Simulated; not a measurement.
# Ge2O8Fe4, PBE +U: a self-consistent calculation at fixed positions

Program: an electronic-structure code (development build), plane waves with its own PAW datasets. The cell is a known structure type with other elements put in, then strained and with its atoms displaced. It was generated, and needn't be a real material.

## Input

Lengths are in Å, energies in eV and positions fractional. Keys for the starting density, mixing and convergence are left out.

```yaml
crystal:
  lattice:
    - [0.001473, 4.097019, 4.084938]
    - [4.160524, -0.020934, 4.107344]
    - [4.176182, 4.135085, -0.036593]
  atoms:
    - { symbol: Ge, position: [0.125718, 0.117751, 0.113304] }
    - { symbol: Ge, position: [0.910297, 0.893277, 0.866644] }
    - { symbol: O, position: [0.229813, 0.21065, 0.229847] }
    - { symbol: O, position: [0.20531, 0.755894, 0.779496] }
    - { symbol: O, position: [0.221364, 0.246833, 0.781328] }
    - { symbol: O, position: [0.742173, 0.201676, 0.749891] }
    - { symbol: O, position: [0.776521, 0.251778, 0.258011] }
    - { symbol: O, position: [0.775519, 0.761245, 0.734474] }
    - { symbol: O, position: [0.225242, 0.794197, 0.2044] }
    - { symbol: O, position: [0.741574, 0.795128, 0.198009] }
    - { symbol: Fe, position: [0.526683, 0.509869, 0.458879], spin: 4.0 }
    - { symbol: Fe, position: [0.989627, 0.505712, 0.477642], spin: -4.0 }
    - { symbol: Fe, position: [0.512653, 0.517515, 0.945852], spin: 4.0 }
    - { symbol: Fe, position: [0.489326, 0.997891, 0.481207], spin: -4.0 }
kpoints:
  mp_grid: { grid: [4, 4, 4], shift: [0.5, 0.5, 0.0] }
magnetization:
  spin_polarized: true
scf:
  occupations: { method: fermi_dirac }
hamiltonian:
  pseudopotentials: { kind: paw }
  xc: pbe
  hubbard:
    projectors: all-electron-ortho-atomic
    sites: [{ species: Fe, l: d, u_eff: 5.35 }]
basis:
  ecutwfc: 420
```

## Result

- Free energy: -31033.7693 eV per cell, -2216.6978 eV per atom (its zero depends on the PAW datasets)
- Energy extrapolated to zero smearing: -31033.7693 eV per cell
- Valence electrons: 140
- k-points at the start of the run: 32
- Spin: collinear
- Total spin moment of the cell: about 0.0 μB

Electrons near each atom are the smooth valence density's integral over a sphere (radii in Å: Ge 1.40, O 0.95, Fe 1.40). The spheres may overlap, only waves up to 11 Å⁻¹ are summed, and the values aren't ionic charges. The spin moments are the program's own, from other spheres that don't overlap.

| Atom | Electrons | Spin moment, μB |
|---|---|---|
| Ge 1 | 17.87 | 0.00 |
| Ge 2 | 17.67 | 0.00 |
| O 3 | 6.08 | -0.03 |
| O 4 | 6.23 | 0.02 |
| O 5 | 5.90 | -0.03 |
| O 6 | 6.01 | 0.03 |
| O 7 | 5.89 | 0.04 |
| O 8 | 5.73 | -0.02 |
| O 9 | 5.98 | 0.02 |
| O 10 | 5.96 | -0.03 |
| Fe 11 | 15.44 | 3.30 |
| Fe 12 | 15.24 | -3.48 |
| Fe 13 | 15.33 | 3.37 |
| Fe 14 | 15.34 | -3.40 |

Long-wave Fourier components of the smooth valence density, as its integral over the cell times exp(-iG·r), in electrons:

| h k l | d, Å | Re | Im |
|---|---|---|---|
| 0 0 1 | 4.811 | -5.58 | -1.06 |
| 0 1 0 | 4.787 | -2.86 | 2.33 |
| 1 1 1 | 4.754 | 7.42 | 6.76 |
| 1 0 0 | 4.752 | -3.82 | 1.58 |
| 0 1 1 | 4.168 | 2.31 | -0.41 |
| 1 0 1 | 4.126 | 3.16 | -4.89 |
| 1 1 0 | 4.114 | 3.60 | -6.52 |
| 1 1 2 | 2.938 | -19.6 | 3.65 |
| 0 1 -1 | 2.934 | 20.8 | 2.01 |
| 1 0 -1 | 2.933 | 19.3 | -6.60 |
| 1 -1 0 | 2.926 | 19.2 | -4.28 |
| 1 2 1 | 2.923 | -20.2 | 8.29 |
| 2 1 1 | 2.893 | -18.5 | -2.66 |
| 0 1 2 | 2.516 | -28.1 | -11.0 |

This state isn't known to be the ground state.
